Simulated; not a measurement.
# Se4Er2INa, PBE: a self-consistent calculation at fixed positions

Program: an electronic-structure code (development build), plane waves with its own PAW datasets. The cell is a crystal's, with a point defect. It was generated, and needn't be a real material.

## Input

Lengths are in Å, energies in eV and positions fractional. Keys for the starting density, mixing and convergence are left out.

```yaml
crystal:
  lattice:
    - [6.352588, 3.537821, -0.084854]
    - [-2.178258, 3.643006, -0.004903]
    - [-0.037226, -2.459734, 7.159756]
  atoms:
    - { symbol: Se, position: [0.15308, 0.393483, 0.780857] }
    - { symbol: Se, position: [0.61349, 0.899704, 0.770404] }
    - { symbol: Se, position: [0.363671, 0.06189, 0.223109] }
    - { symbol: Se, position: [0.879785, 0.602374, 0.227769] }
    - { symbol: Er, position: [0.017456, 0.962874, 0.995759] }
    - { symbol: Er, position: [0.496724, 0.451408, 0.967495] }
    - { symbol: I, position: [0.233473, 0.728013, 0.496734] }
    - { symbol: Na, position: [0.758121, 0.282139, 0.483302] }
kpoints:
  mp_grid: { grid: [3, 5, 3], shift: [0.0, 0.5, 0.0] }
magnetization:
  spin_polarized: false
scf:
  occupations: { method: fermi_dirac }
  lower_state_search: "off"
hamiltonian:
  pseudopotentials: { kind: paw }
  xc: pbe
basis:
  ecutwfc: 420
```

## Result

- Free energy: -55055.7901 eV per cell, -6881.9738 eV per atom (its zero depends on the PAW datasets)
- Energy extrapolated to zero smearing: -55055.1987 eV per cell
- Valence electrons: 134
- k-points at the start of the run: 23
- Spin: not polarised

Electrons near each atom are the smooth valence density's integral over a sphere (radii in Å: Se 1.40, Er 1.40, I 1.40, Na 1.40). The spheres may overlap, only waves up to 11 Å⁻¹ are summed, and the values aren't ionic charges.

| Atom | Electrons |
|---|---|
| Se 1 | 15.10 |
| Se 2 | 15.06 |
| Se 3 | 14.98 |
| Se 4 | 15.00 |
| Er 5 | 19.95 |
| Er 6 | 20.03 |
| I 7 | 14.95 |
| Na 8 | 8.18 |

Long-wave Fourier components of the smooth valence density, as its integral over the cell times exp(-iG·r), in electrons:

| h k l | d, Å | Re | Im |
|---|---|---|---|
| 0 0 1 | 7.142 | 25.5 | 3.34 |
| 1 0 0 | 7.137 | 0.19 | -13.0 |
| 1 0 -1 | 5.607 | -3.49 | 9.48 |
| 1 0 1 | 4.629 | 0.42 | -4.97 |
| 0 1 -1 | 4.070 | 0.23 | -2.70 |
| 0 1 0 | 4.064 | -0.93 | 6.33 |
| 1 -1 0 | 3.665 | 4.09 | -10.2 |
| 1 1 -1 | 3.573 | 17.9 | 3.97 |
| 0 0 2 | 3.571 | 3.30 | 9.53 |
| 2 0 0 | 3.568 | 9.88 | -3.79 |
| 1 -1 1 | 3.499 | 1.73 | -0.52 |
| 1 0 -2 | 3.467 | 3.94 | 0.59 |
| 2 0 -1 | 3.465 | 1.98 | -4.42 |
| 1 1 0 | 3.411 | 2.63 | 5.65 |

This state isn't known to be the ground state.
